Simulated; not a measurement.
# As2Na6, r2SCAN: a self-consistent calculation at fixed positions

Program: an electronic-structure code (development build), plane waves with its own PAW datasets. The cell is disordered. It was generated, and needn't be a real material.

## Input

Lengths are in Å, energies in eV and positions fractional. Keys for the starting density, mixing and convergence are left out.

```yaml
crystal:
  lattice:
    - [5.837565, 0.497121, -0.169218]
    - [-0.155836, 5.748994, -0.517948]
    - [0.164325, 0.507505, 5.965428]
  atoms:
    - { symbol: As, position: [0.451482, 0.536563, 0.401176] }
    - { symbol: As, position: [0.7792, 0.834176, 0.607975] }
    - { symbol: Na, position: [0.144742, 0.41251, 0.076078] }
    - { symbol: Na, position: [0.396361, 0.99884, 0.285009] }
    - { symbol: Na, position: [0.670615, 0.630086, 0.008945] }
    - { symbol: Na, position: [0.00335, 0.253004, 0.577245] }
    - { symbol: Na, position: [0.506641, 0.224212, 0.738712] }
    - { symbol: Na, position: [0.237397, 0.793177, 0.7447] }
kpoints:
  mp_grid: { grid: [3, 3, 3], shift: [0.0, 0.5, 0.0] }
magnetization:
  spin_polarized: false
scf:
  occupations: { method: gaussian, width: 0.2302 }
  lower_state_search: "off"
hamiltonian:
  pseudopotentials: { kind: paw }
  xc: r2scan
basis:
  ecutwfc: 500
```

## Result

- Free energy: -18661.3667 eV per cell, -2332.6708 eV per atom (its zero depends on the PAW datasets)
- Energy extrapolated to zero smearing: -18661.3579 eV per cell
- Valence electrons: 84
- k-points at the start of the run: 14
- Spin: not polarised

Electrons near each atom are the smooth valence density's integral over a sphere (radii in Å: As 1.40, Na 1.40). The spheres may overlap, only waves up to 11 Å⁻¹ are summed, and the values aren't ionic charges.

| Atom | Electrons |
|---|---|
| As 1 | 14.01 |
| As 2 | 13.94 |
| Na 3 | 8.32 |
| Na 4 | 8.32 |
| Na 5 | 8.36 |
| Na 6 | 8.29 |
| Na 7 | 8.41 |
| Na 8 | 8.36 |

Long-wave Fourier components of the smooth valence density, as the integral over the cell of the density times exp(-iG·r), in electrons:

| h k l | d, Å | Re | Im |
|---|---|---|---|
| 0 0 1 | 5.989 | -16.1 | 8.49 |
| 1 0 0 | 5.850 | -15.1 | -2.79 |
| 0 1 0 | 5.764 | -7.24 | 8.17 |
| 1 1 0 | 4.235 | -6.05 | -1.38 |
| 1 0 1 | 4.198 | -5.80 | 5.12 |
| 1 0 -1 | 4.172 | 12.6 | -12.4 |
| 0 1 -1 | 4.166 | -4.62 | -11.4 |
| 0 1 1 | 4.140 | -10.2 | 8.23 |
| 1 -1 0 | 3.988 | 13.5 | 8.75 |
| 1 1 -1 | 3.458 | 0.54 | -6.81 |
| 1 1 1 | 3.458 | -19.0 | -1.70 |
| 1 -1 1 | 3.332 | -1.93 | -9.10 |
| 1 -1 -1 | 3.307 | -13.4 | -5.99 |
| 0 0 2 | 2.994 | 0.19 | -10.5 |

This state isn't known to be the ground state.
